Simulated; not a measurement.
# NbDy, a composed functional: a self-consistent calculation at fixed positions

Program: an electronic-structure code (development build), plane waves with its own PAW datasets. The cell is a known structure type with other elements put in, at an estimated volume. It was generated, and needn't be a real material.

## Input

Lengths are in Å, energies in eV and positions fractional. Keys for the starting density, mixing and convergence are left out.

```yaml
crystal:
  lattice:
    - [3.418486, 0.0, 0.0]
    - [0.0, 3.418486, 0.0]
    - [0.0, 0.0, 3.418486]
  atoms:
    - { symbol: Nb, position: [0.0, 0.0, 0.0] }
    - { symbol: Dy, position: [0.5, 0.5, 0.5] }
kpoints:
  mp_grid: { grid: [5, 5, 5], shift: [0.5, 0.5, 0.5] }
magnetization:
  spin_polarized: false
scf:
  occupations: { method: gaussian, width: 0.0785 }
  lower_state_search: "off"
hamiltonian:
  pseudopotentials: { kind: paw }
  xc: { exchange: { b88: 0.11, rpbe: 0.89 }, correlation: pbesol }
basis:
  ecutwfc: 420
```

## Result

- Free energy: -15194.3251 eV per cell, -7597.1625 eV per atom (its zero depends on the PAW datasets)
- Energy extrapolated to zero smearing: -15194.2831 eV per cell
- Valence electrons: 33
- k-points at the start of the run: 10
- Spin: not polarised

Electrons near each atom are the smooth valence density's integral over a sphere (radii in Å: Nb 1.40, Dy 1.40). The spheres may overlap, only waves up to 11 Å⁻¹ are summed, and the values aren't ionic charges.

| Atom | Electrons |
|---|---|
| Nb 1 | 11.44 |
| Dy 2 | 18.32 |

Long-wave Fourier components of the smooth valence density, as its integral over the cell times exp(-iG·r), in electrons:

| h k l | d, Å | Re | Im |
|---|---|---|---|
| 0 0 1 | 3.418 | -6.06 | 0.00 |
| 0 1 0 | 3.418 | -6.06 | 0.00 |
| 1 0 0 | 3.418 | -6.06 | 0.00 |
| 0 1 1 | 2.417 | 15.7 | 0.00 |
| 0 1 -1 | 2.417 | 15.7 | 0.00 |
| 1 0 1 | 2.417 | 15.7 | 0.00 |
| 1 0 -1 | 2.417 | 15.7 | 0.00 |
| 1 1 0 | 2.417 | 15.7 | 0.00 |
| 1 -1 0 | 2.417 | 15.7 | 0.00 |
| 1 1 1 | 1.974 | -4.85 | 0.00 |
| 1 1 -1 | 1.974 | -4.85 | 0.00 |
| 1 -1 1 | 1.974 | -4.85 | 0.00 |
| 1 -1 -1 | 1.974 | -4.85 | 0.00 |
| 0 0 2 | 1.709 | 9.54 | 0.00 |

This state isn't known to be the ground state.
